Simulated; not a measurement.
# Zr3NdBi2, PBE: a self-consistent calculation at fixed positions

Program: an electronic-structure code (development build), plane waves with its own PAW datasets. The cell is a known structure type with other elements put in, then strained and with its atoms displaced. It was generated, and needn't be a real material.

## Input

Lengths are in Å, energies in eV and positions fractional. Keys for the starting density, mixing and convergence are left out.

```yaml
crystal:
  lattice:
    - [2.344049, 3.998902, -0.065967]
    - [-2.343243, 3.998437, 0.027881]
    - [-0.149485, -0.035024, 7.960751]
  atoms:
    - { symbol: Zr, position: [0.335309, 0.332658, 0.635999] }
    - { symbol: Zr, position: [0.655425, 0.675036, 0.362362] }
    - { symbol: Zr, position: [0.998629, 0.00964, 0.501378] }
    - { symbol: Nd, position: [0.011555, 0.994364, 0.995752] }
    - { symbol: Bi, position: [0.335299, 0.324634, 0.246559] }
    - { symbol: Bi, position: [0.671945, 0.667396, 0.745557] }
kpoints:
  mp_grid: { grid: [5, 5, 3], shift: [0.5, 0.0, 0.0] }
magnetization:
  spin_polarized: false
scf:
  occupations: { method: fermi_dirac }
  lower_state_search: "off"
hamiltonian:
  pseudopotentials: { kind: paw }
  xc: pbe
basis:
  ecutwfc: 420
```

## Result

- Free energy: -44674.9602 eV per cell, -7445.8267 eV per atom (its zero depends on the PAW datasets)
- Energy extrapolated to zero smearing: -44674.5769 eV per cell
- Valence electrons: 80
- k-points at the start of the run: 38
- Spin: not polarised

Electrons near each atom are the smooth valence density's integral over a sphere (radii in Å: Zr 1.40, Nd 1.40, Bi 1.40). The spheres may overlap, only waves up to 11 Å⁻¹ are summed, and the values aren't ionic charges.

| Atom | Electrons |
|---|---|
| Zr 1 | 10.33 |
| Zr 2 | 10.32 |
| Zr 3 | 10.37 |
| Nd 4 | 11.50 |
| Bi 5 | 13.14 |
| Bi 6 | 13.16 |

Long-wave Fourier components of the smooth valence density, as its integral over the cell times exp(-iG·r), in electrons:

| h k l | d, Å | Re | Im |
|---|---|---|---|
| 0 0 1 | 7.956 | -12.5 | 0.35 |
| 0 1 0 | 4.042 | -0.54 | -0.23 |
| 1 0 0 | 4.042 | -1.85 | -0.61 |
| 1 1 0 | 3.998 | -2.00 | -0.81 |
| 0 0 2 | 3.978 | -5.91 | -0.70 |
| 1 0 -1 | 3.660 | 13.2 | -1.83 |
| 0 1 1 | 3.647 | -1.70 | -0.09 |
| 1 1 -1 | 3.586 | -1.03 | 0.16 |
| 0 1 -1 | 3.563 | 12.2 | 0.60 |
| 1 1 1 | 3.560 | 11.7 | 0.74 |
| 1 0 1 | 3.550 | -1.41 | 0.09 |
| 1 0 -2 | 2.891 | 29.6 | -0.95 |
| 0 1 2 | 2.877 | 9.90 | 0.77 |
| 1 1 -2 | 2.833 | 10.7 | -1.08 |

This state isn't known to be the ground state.
